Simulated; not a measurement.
# Hg4F8, a composed functional: a self-consistent calculation at fixed positions

Program: an electronic-structure code (development build), plane waves with its own PAW datasets. The cell is strained, with displaced atoms. It was generated, and needn't be a real material.

## Input

Lengths are in Å, energies in eV and positions fractional. Keys for the starting density, mixing and convergence are left out.

```yaml
crystal:
  lattice:
    - [-2.873146, 0.050068, 2.82973]
    - [2.908278, -5.668299, 2.764727]
    - [2.841139, 5.701295, 2.897859]
  atoms:
    - { symbol: Hg, position: [0.982498, 0.98084, 0.008078] }
    - { symbol: Hg, position: [0.950689, 0.479636, 0.492653] }
    - { symbol: Hg, position: [0.507289, 0.003567, 0.492815] }
    - { symbol: Hg, position: [0.490655, 0.49727, 0.033817] }
    - { symbol: F, position: [0.978709, 0.158951, 0.395614] }
    - { symbol: F, position: [0.958841, 0.647171, 0.908776] }
    - { symbol: F, position: [0.529511, 0.141071, 0.86706] }
    - { symbol: F, position: [0.512391, 0.600345, 0.353735] }
    - { symbol: F, position: [0.017988, 0.354373, 0.102744] }
    - { symbol: F, position: [0.974429, 0.893217, 0.613851] }
    - { symbol: F, position: [0.452109, 0.378596, 0.630559] }
    - { symbol: F, position: [0.49838, 0.846276, 0.10592] }
kpoints:
  mp_grid: { grid: [5, 3, 3], shift: [0.5, 0.0, 0.5] }
magnetization:
  spin_polarized: false
scf:
  occupations: { method: fermi_dirac }
  lower_state_search: "off"
hamiltonian:
  pseudopotentials: { kind: paw }
  xc: { exchange: pbe, correlation: pbe }
basis:
  ecutwfc: 420
```

## Result

- Free energy: -61714.1446 eV per cell, -5142.8454 eV per atom (its zero depends on the PAW datasets)
- Energy extrapolated to zero smearing: -61714.1428 eV per cell
- Valence electrons: 136
- k-points at the start of the run: 23
- Spin: not polarised

Electrons near each atom are the smooth valence density's integral over a sphere (radii in Å: Hg 1.40, F 0.96). The spheres may overlap, only waves up to 11 Å⁻¹ are summed, and the values aren't ionic charges.

| Atom | Electrons |
|---|---|
| Hg 1 | 18.26 |
| Hg 2 | 18.30 |
| Hg 3 | 18.22 |
| Hg 4 | 18.39 |
| F 5 | 6.67 |
| F 6 | 6.64 |
| F 7 | 6.62 |
| F 8 | 6.67 |
| F 9 | 6.64 |
| F 10 | 6.61 |
| F 11 | 6.62 |
| F 12 | 6.64 |

Long-wave Fourier components of the smooth valence density, as its integral over the cell times exp(-iG·r), in electrons:

| h k l | d, Å | Re | Im |
|---|---|---|---|
| 0 0 1 | 6.606 | 1.43 | -5.86 |
| 0 1 0 | 6.553 | -1.47 | -2.65 |
| 0 1 -1 | 5.683 | -2.39 | 1.67 |
| 0 1 1 | 4.034 | 0.47 | 11.9 |
| 1 0 0 | 4.031 | -0.77 | 8.43 |
| 1 -1 0 | 3.476 | 4.95 | 1.74 |
| 1 0 1 | 3.444 | -0.22 | -1.18 |
| 0 1 -2 | 3.441 | 0.40 | -2.88 |
| 1 0 -1 | 3.438 | 0.62 | -5.04 |
| 0 2 -1 | 3.418 | -4.35 | 3.66 |
| 1 1 0 | 3.393 | 1.18 | 0.19 |
| 1 -1 1 | 3.328 | 52.1 | -0.09 |
| 0 0 2 | 3.303 | 57.2 | -4.90 |
| 0 2 0 | 3.277 | 47.2 | 6.81 |

This state isn't known to be the ground state.
